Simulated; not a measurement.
# Rb3Gd3Sb2, r2SCAN: a self-consistent calculation at fixed positions

Program: an electronic-structure code (development build), plane waves with its own PAW datasets. The cell is a known structure type with other elements put in, at an estimated volume. It was generated, and needn't be a real material.

## Input

Lengths are in Å, energies in eV and positions fractional. Keys for the starting density, mixing and convergence are left out.

```yaml
crystal:
  lattice:
    - [3.32377297, 5.75694216, 0.0]
    - [-3.32377297, 5.75694216, 0.0]
    - [-3.32377297, 1.91897676, 7.45953109]
  atoms:
    - { symbol: Rb, position: [0.5, 0.0, 0.5] }
    - { symbol: Rb, position: [0.0813, 0.8374, 0.2439] }
    - { symbol: Rb, position: [0.9187, 0.1626, 0.7561] }
    - { symbol: Gd, position: [0.5, 0.5, 0.0] }
    - { symbol: Gd, position: [0.0, 0.5, 0.0] }
    - { symbol: Gd, position: [0.5, 0.0, 0.0] }
    - { symbol: Sb, position: [0.2471, 0.5058, 0.7413] }
    - { symbol: Sb, position: [0.7529, 0.4942, 0.2587] }
kpoints:
  mp_grid: { grid: [3, 4, 3], shift: [0.0, 0.0, 0.0] }
magnetization:
  spin_polarized: true
scf:
  occupations: { method: fermi_dirac, width: 0.051 }
hamiltonian:
  pseudopotentials: { kind: paw }
  xc: r2scan
basis:
  ecutwfc: 500
```

## Result

- Free energy: -50870.0075 eV per cell, -6358.7509 eV per atom (its zero depends on the PAW datasets)
- Energy extrapolated to zero smearing: -50869.9983 eV per cell
- Valence electrons: 111
- k-points at the start of the run: 19
- Spin: collinear
- Total spin moment of the cell: about 25.6 μB

Electrons near each atom are the smooth valence density's integral over a sphere (radii in Å: Rb 1.40, Gd 1.40, Sb 1.40). The spheres may overlap, only waves up to 11 Å⁻¹ are summed, and the values aren't ionic charges. The spin moments are the program's own, from other spheres that don't overlap.

| Atom | Electrons | Spin moment, μB |
|---|---|---|
| Rb 1 | 7.46 | 0.09 |
| Rb 2 | 7.50 | 0.11 |
| Rb 3 | 7.50 | 0.11 |
| Gd 4 | 15.98 | 7.39 |
| Gd 5 | 15.98 | 7.39 |
| Gd 6 | 15.98 | 7.39 |
| Sb 7 | 13.49 | -0.04 |
| Sb 8 | 13.49 | -0.04 |

Long-wave Fourier components of the smooth valence density, as its integral over the cell times exp(-iG·r), in electrons:

| h k l | d, Å | Re | Im |
|---|---|---|---|
| 0 0 1 | 7.460 | 39.9 | 0.00 |
| 0 1 1 | 5.575 | -9.34 | 0.00 |
| 1 0 0 | 5.575 | -9.35 | 0.00 |
| 1 1 0 | 5.575 | -9.34 | 0.00 |
| 1 0 -1 | 5.119 | -25.9 | 0.00 |
| 0 1 0 | 5.119 | -25.9 | 0.00 |
| 1 1 1 | 5.119 | -25.9 | 0.00 |
| 0 1 2 | 4.012 | 9.67 | 0.00 |
| 1 0 1 | 4.012 | 9.66 | 0.00 |
| 1 1 -1 | 4.012 | 9.66 | 0.00 |
| 0 0 2 | 3.730 | 10.8 | 0.00 |
| 1 0 -2 | 3.534 | -23.4 | 0.00 |
| 1 1 2 | 3.534 | -23.3 | 0.00 |
| 0 1 -1 | 3.534 | -23.3 | 0.00 |

This state isn't known to be the ground state.
